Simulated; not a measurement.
# PdNd3N, r2SCAN: a self-consistent calculation at fixed positions

Program: an electronic-structure code (development build), plane waves with its own PAW datasets. The cell is a known structure type with other elements put in, at an estimated volume. It was generated, and needn't be a real material.

## Input

Lengths are in Å, energies in eV and positions fractional. Keys for the starting density, mixing and convergence are left out.

```yaml
crystal:
  lattice:
    - [4.840047, 0.0, 0.0]
    - [0.0, 4.840047, 0.0]
    - [0.0, 0.0, 4.840047]
  atoms:
    - { symbol: Pd, position: [0.0, 0.0, 0.0] }
    - { symbol: Nd, position: [0.5, 0.5, 0.0] }
    - { symbol: Nd, position: [0.0, 0.5, 0.5] }
    - { symbol: Nd, position: [0.5, 0.0, 0.5] }
    - { symbol: "N", position: [0.5, 0.5, 0.5] }
kpoints:
  mp_grid: { grid: [4, 4, 4], shift: [0.5, 0.5, 0.5] }
magnetization:
  spin_polarized: false
scf:
  occupations: { method: fermi_dirac, width: 0.1446 }
  lower_state_search: standard
hamiltonian:
  pseudopotentials: { kind: paw }
  xc: r2scan
basis:
  ecutwfc: 500
```

## Result

- Free energy: -29402.7057 eV per cell, -5880.5411 eV per atom (its zero depends on the PAW datasets)
- Energy extrapolated to zero smearing: -29401.9333 eV per cell
- Valence electrons: 65
- k-points at the start of the run: 32 (the crystal's symmetry wasn't imposed)
- Spin: not polarised

Electrons near each atom are the smooth valence density's integral over a sphere (radii in Å: Pd 1.40, Nd 1.40, N 1.02). The spheres may overlap, only waves up to 11 Å⁻¹ are summed, and the values aren't ionic charges.

| Atom | Electrons |
|---|---|
| Pd 1 | 17.15 |
| Nd 2 | 11.62 |
| Nd 3 | 11.62 |
| Nd 4 | 11.62 |
| N 5 | 4.94 |

Long-wave Fourier components of the smooth valence density, as its integral over the cell times exp(-iG·r), in electrons:

| h k l | d, Å | Re | Im |
|---|---|---|---|
| 0 0 1 | 4.840 | 0.73 | 0.00 |
| 0 1 0 | 4.840 | 0.73 | 0.00 |
| 1 0 0 | 4.840 | 0.73 | 0.00 |
| 0 1 1 | 3.422 | 9.14 | 0.00 |
| 0 1 -1 | 3.422 | 9.15 | 0.00 |
| 1 0 1 | 3.422 | 9.14 | 0.00 |
| 1 0 -1 | 3.422 | 9.15 | 0.00 |
| 1 1 0 | 3.422 | 9.14 | 0.00 |
| 1 -1 0 | 3.422 | 9.15 | 0.00 |
| 1 1 1 | 2.794 | 25.5 | 0.00 |
| 1 1 -1 | 2.794 | 25.5 | 0.00 |
| 1 -1 1 | 2.794 | 25.5 | 0.00 |
| 1 -1 -1 | 2.794 | 25.5 | 0.00 |
| 0 0 2 | 2.420 | 26.5 | 0.00 |

This state isn't known to be the ground state.
